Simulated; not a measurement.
# Pd6Bi4As2, PBE: a self-consistent calculation at fixed positions

Program: an electronic-structure code (development build), plane waves with its own PAW datasets. The cell is a known structure type with other elements put in, then strained and with its atoms displaced. It was generated, and needn't be a real material.

## Input

Lengths are in Å, energies in eV and positions fractional. Keys for the starting density, mixing and convergence are left out.

```yaml
crystal:
  lattice:
    - [5.957623, 3.501541, -0.000192]
    - [5.934758, -3.462026, -0.052283]
    - [0.025704, -0.044097, -5.861219]
  atoms:
    - { symbol: Pd, position: [0.999349, 0.001288, 0.952718] }
    - { symbol: Pd, position: [0.06078, 0.930597, 0.445367] }
    - { symbol: Bi, position: [0.591606, 0.014982, 0.730071] }
    - { symbol: Bi, position: [0.336887, 0.997826, 0.179877] }
    - { symbol: Bi, position: [0.042831, 0.32391, 0.736882] }
    - { symbol: Bi, position: [0.939963, 0.645591, 0.185429] }
    - { symbol: As, position: [0.303999, 0.723979, 0.768175] }
    - { symbol: As, position: [0.730299, 0.314361, 0.282955] }
    - { symbol: Pd, position: [0.390759, 0.375822, 0.006071] }
    - { symbol: Pd, position: [0.543759, 0.661431, 0.492177] }
    - { symbol: Pd, position: [0.665115, 0.545024, 0.978144] }
    - { symbol: Pd, position: [0.371643, 0.404883, 0.481654] }
kpoints:
  mp_grid: { grid: [3, 3, 3], shift: [0.0, 0.5, 0.5] }
magnetization:
  spin_polarized: false
scf:
  occupations: { method: fermi_dirac }
  lower_state_search: "off"
hamiltonian:
  pseudopotentials: { kind: paw }
  xc: pbe
basis:
  ecutwfc: 420
```

## Result

- Free energy: -101136.8022 eV per cell, -8428.0669 eV per atom (its zero depends on the PAW datasets)
- Energy extrapolated to zero smearing: -101136.7160 eV per cell
- Valence electrons: 198
- k-points at the start of the run: 14
- Spin: not polarised

Electrons near each atom are the smooth valence density's integral over a sphere (radii in Å: Pd 1.40, Bi 1.40, As 1.40). The spheres may overlap, only waves up to 11 Å⁻¹ are summed, and the values aren't ionic charges.

| Atom | Electrons |
|---|---|
| Pd 1 | 17.48 |
| Pd 2 | 17.35 |
| Bi 3 | 12.83 |
| Bi 4 | 12.91 |
| Bi 5 | 12.85 |
| Bi 6 | 12.84 |
| As 7 | 14.66 |
| As 8 | 14.32 |
| Pd 9 | 17.38 |
| Pd 10 | 17.65 |
| Pd 11 | 17.65 |
| Pd 12 | 17.38 |

Long-wave Fourier components of the smooth valence density, as its integral over the cell times exp(-iG·r), in electrons:

| h k l | d, Å | Re | Im |
|---|---|---|---|
| 1 0 0 | 6.026 | -15.5 | -11.4 |
| 0 1 0 | 5.991 | -13.7 | 3.03 |
| 1 1 0 | 5.946 | 35.5 | -10.2 |
| 0 0 1 | 5.861 | 6.52 | 0.48 |
| 0 1 1 | 4.226 | -4.82 | -3.37 |
| 1 0 -1 | 4.219 | -2.37 | 12.3 |
| 1 1 1 | 4.192 | -5.77 | -4.31 |
| 1 0 1 | 4.184 | 18.6 | 3.83 |
| 1 1 -1 | 4.155 | -6.89 | 0.22 |
| 0 1 -1 | 4.153 | 2.38 | -12.9 |
| 1 -1 0 | 3.481 | 30.1 | -11.6 |
| 2 1 0 | 3.455 | 27.3 | -6.08 |
| 1 2 0 | 3.435 | 26.7 | 6.84 |
| 2 0 0 | 3.013 | 20.8 | 3.76 |

This state isn't known to be the ground state.
